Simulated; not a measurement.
# LaS2Cs, PBE: a self-consistent calculation at fixed positions

Program: an electronic-structure code (development build), plane waves with its own PAW datasets. The cell is a known structure type with other elements put in, then strained and with its atoms displaced. It was generated, and needn't be a real material.

## Input

Lengths are in Å, energies in eV and positions fractional. Keys for the starting density, mixing and convergence are left out.

```yaml
crystal:
  lattice:
    - [4.077642, 0.052225, -0.066153]
    - [-1.993593, 3.530548, 0.07423]
    - [-0.155041, -2.281391, 7.629747]
  atoms:
    - { symbol: La, position: [0.486692, 0.993369, 0.516058] }
    - { symbol: S, position: [0.213092, 0.497954, 0.684968] }
    - { symbol: S, position: [0.778129, 0.53174, 0.315519] }
    - { symbol: Cs, position: [0.002202, 0.035383, 0.003087] }
kpoints:
  mp_grid: { grid: [5, 5, 3], shift: [0.0, 0.5, 0.5] }
magnetization:
  spin_polarized: false
scf:
  occupations: { method: fermi_dirac }
  lower_state_search: "off"
hamiltonian:
  pseudopotentials: { kind: paw }
  xc: pbe
basis:
  ecutwfc: 420
```

## Result

- Free energy: -13731.5416 eV per cell, -3432.8854 eV per atom (its zero depends on the PAW datasets)
- Energy extrapolated to zero smearing: -13731.5416 eV per cell
- Valence electrons: 32
- k-points at the start of the run: 38
- Spin: not polarised

Electrons near each atom are the smooth valence density's integral over a sphere (radii in Å: La 1.40, S 1.32, Cs 1.40). The spheres may overlap, only waves up to 11 Å⁻¹ are summed, and the values aren't ionic charges.

| Atom | Electrons |
|---|---|
| La 1 | 8.38 |
| S 2 | 5.55 |
| S 3 | 5.43 |
| Cs 4 | 6.73 |

Long-wave Fourier components of the smooth valence density, as its integral over the cell times exp(-iG·r), in electrons:

| h k l | d, Å | Re | Im |
|---|---|---|---|
| 0 0 1 | 7.652 | -6.08 | 0.74 |
| 0 0 2 | 3.826 | 4.79 | -1.30 |
| 1 0 0 | 3.524 | 0.32 | -0.45 |
| 0 1 -1 | 3.501 | 0.94 | -1.72 |
| 1 -1 0 | 3.477 | -1.87 | 0.53 |
| 1 0 -1 | 3.431 | 2.15 | 0.75 |
| 0 1 0 | 3.419 | 2.06 | 0.01 |
| 1 -1 1 | 3.308 | 2.75 | -0.27 |
| 1 -1 -1 | 3.041 | 12.5 | 1.94 |
| 1 0 1 | 3.012 | 11.6 | -0.05 |
| 0 1 -2 | 2.990 | 10.9 | 0.02 |
| 1 0 -2 | 2.845 | 1.95 | -0.90 |
| 0 1 1 | 2.844 | 1.30 | -0.66 |
| 1 -1 2 | 2.729 | 2.53 | 1.38 |

This state isn't known to be the ground state.
